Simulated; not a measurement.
# Hf6Sc3, r2SCAN: a self-consistent calculation at fixed positions

Program: an electronic-structure code (development build), plane waves with its own PAW datasets. The cell is a known structure type with other elements put in, at an estimated volume. It was generated, and needn't be a real material.

## Input

Lengths are in Å, energies in eV and positions fractional. Keys for the starting density, mixing and convergence are left out.

```yaml
crystal:
  lattice:
    - [5.254867, 0.0, 0.0]
    - [-2.627434, 4.550853, 0.0]
    - [0.0, 0.0, 7.222428]
  atoms:
    - { symbol: Hf, position: [0.167, 0.334, 0.0] }
    - { symbol: Hf, position: [0.833, 0.167, 0.66667] }
    - { symbol: Hf, position: [0.666, 0.833, 0.33333] }
    - { symbol: Hf, position: [0.833, 0.666, 0.0] }
    - { symbol: Hf, position: [0.167, 0.833, 0.66667] }
    - { symbol: Hf, position: [0.334, 0.167, 0.33333] }
    - { symbol: Sc, position: [0.5, 0.0, 0.0] }
    - { symbol: Sc, position: [0.5, 0.5, 0.66667] }
    - { symbol: Sc, position: [0.0, 0.5, 0.33333] }
kpoints:
  mp_grid: { grid: [4, 4, 3], shift: [0.0, 0.0, 0.0] }
magnetization:
  spin_polarized: false
scf:
  occupations: { method: fermi_dirac }
  lower_state_search: "off"
hamiltonian:
  pseudopotentials: { kind: paw }
  xc: r2scan
basis:
  ecutwfc: 500
```

## Result

- Free energy: -100816.5089 eV per cell, -11201.8343 eV per atom (its zero depends on the PAW datasets)
- Energy extrapolated to zero smearing: -100816.2907 eV per cell
- Valence electrons: 189
- k-points at the start of the run: 8
- Spin: not polarised

Electrons near each atom are the smooth valence density's integral over a sphere (radii in Å: Hf 1.40, Sc 1.40). The spheres may overlap, only waves up to 11 Å⁻¹ are summed, and the values aren't ionic charges.

| Atom | Electrons |
|---|---|
| Hf 1 | 24.27 |
| Hf 2 | 24.27 |
| Hf 3 | 24.27 |
| Hf 4 | 24.27 |
| Hf 5 | 24.27 |
| Hf 6 | 24.27 |
| Sc 7 | 9.92 |
| Sc 8 | 9.92 |
| Sc 9 | 9.92 |

Long-wave Fourier components of the smooth valence density, as its integral over the cell times exp(-iG·r), in electrons:

| h k l | d, Å | Re | Im |
|---|---|---|---|
| 0 1 0 | 4.551 | 12.8 | 0.00 |
| 1 -1 0 | 4.551 | 12.8 | 0.00 |
| 1 0 0 | 4.551 | 12.8 | 0.00 |
| 0 1 1 | 3.850 | -24.9 | 0.00 |
| 0 1 -1 | 3.850 | -24.9 | 0.00 |
| 1 -1 1 | 3.850 | 12.4 | -21.5 |
| 1 -1 -1 | 3.850 | 12.4 | 21.5 |
| 1 0 1 | 3.850 | 12.4 | 21.5 |
| 1 0 -1 | 3.850 | 12.4 | -21.5 |
| 0 1 2 | 2.829 | -21.4 | 0.00 |
| 0 1 -2 | 2.829 | -21.4 | 0.00 |
| 1 0 2 | 2.829 | 10.7 | -18.5 |
| 1 0 -2 | 2.829 | 10.7 | 18.5 |
| 1 -1 2 | 2.829 | 10.7 | 18.5 |

This state isn't known to be the ground state.
